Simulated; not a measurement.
# Sn4Ni3, PBE: a self-consistent calculation at fixed positions

Program: an electronic-structure code (development build), plane waves with its own PAW datasets. The cell is strained, with displaced atoms. It was generated, and needn't be a real material.

## Input

Lengths are in Å, energies in eV and positions fractional. Keys for the starting density, mixing and convergence are left out.

```yaml
crystal:
  lattice:
    - [0.001883, 3.910054, 0.145811]
    - [6.144222, -1.952194, 0.006653]
    - [1.296704, -0.180479, -5.004833]
  atoms:
    - { symbol: Sn, position: [0.455491, 0.862232, 0.340871] }
    - { symbol: Sn, position: [0.531595, 0.134755, 0.672697] }
    - { symbol: Ni, position: [0.960488, 0.94685, 0.977448] }
    - { symbol: Sn, position: [0.167212, 0.365805, 0.202939] }
    - { symbol: Sn, position: [0.836757, 0.649124, 0.802385] }
    - { symbol: Ni, position: [0.252417, 0.435187, 0.63395] }
    - { symbol: Ni, position: [0.81218, 0.561596, 0.318499] }
kpoints:
  mp_grid: { grid: [5, 3, 4], shift: [0.0, 0.5, 0.0] }
magnetization:
  spin_polarized: false
scf:
  occupations: { method: fermi_dirac }
  lower_state_search: "off"
hamiltonian:
  pseudopotentials: { kind: paw }
  xc: pbe
basis:
  ecutwfc: 420
```

## Result

- Free energy: -41615.5595 eV per cell, -5945.0799 eV per atom (its zero depends on the PAW datasets)
- Energy extrapolated to zero smearing: -41615.5124 eV per cell
- Valence electrons: 110
- k-points at the start of the run: 31
- Spin: not polarised

Electrons near each atom are the smooth valence density's integral over a sphere (radii in Å: Sn 1.40, Ni 1.38). The spheres may overlap, only waves up to 11 Å⁻¹ are summed, and the values aren't ionic charges.

| Atom | Electrons |
|---|---|
| Sn 1 | 12.43 |
| Sn 2 | 12.43 |
| Ni 3 | 17.92 |
| Sn 4 | 12.51 |
| Sn 5 | 12.60 |
| Ni 6 | 18.04 |
| Ni 7 | 18.09 |

Long-wave Fourier components of the smooth valence density, as its integral over the cell times exp(-iG·r), in electrons:

| h k l | d, Å | Re | Im |
|---|---|---|---|
| 0 1 0 | 5.968 | -14.3 | 6.02 |
| 0 0 1 | 5.011 | -5.87 | 0.02 |
| 0 1 1 | 4.388 | 26.7 | 12.4 |
| 1 0 0 | 3.730 | 11.1 | 1.68 |
| 1 -1 0 | 3.689 | 12.0 | -2.85 |
| 0 1 -1 | 3.453 | 11.6 | 0.80 |
| 1 -1 -1 | 3.197 | 17.3 | -11.1 |
| 1 0 1 | 2.999 | 26.1 | 4.47 |
| 1 0 -1 | 2.985 | 17.0 | 11.2 |
| 0 2 0 | 2.984 | 24.2 | 9.15 |
| 0 2 1 | 2.884 | 11.4 | 3.41 |
| 1 1 0 | 2.813 | -25.5 | 10.7 |
| 1 -1 1 | 2.786 | 17.7 | 2.44 |
| 1 -2 0 | 2.760 | -18.3 | -3.22 |

This state isn't known to be the ground state.
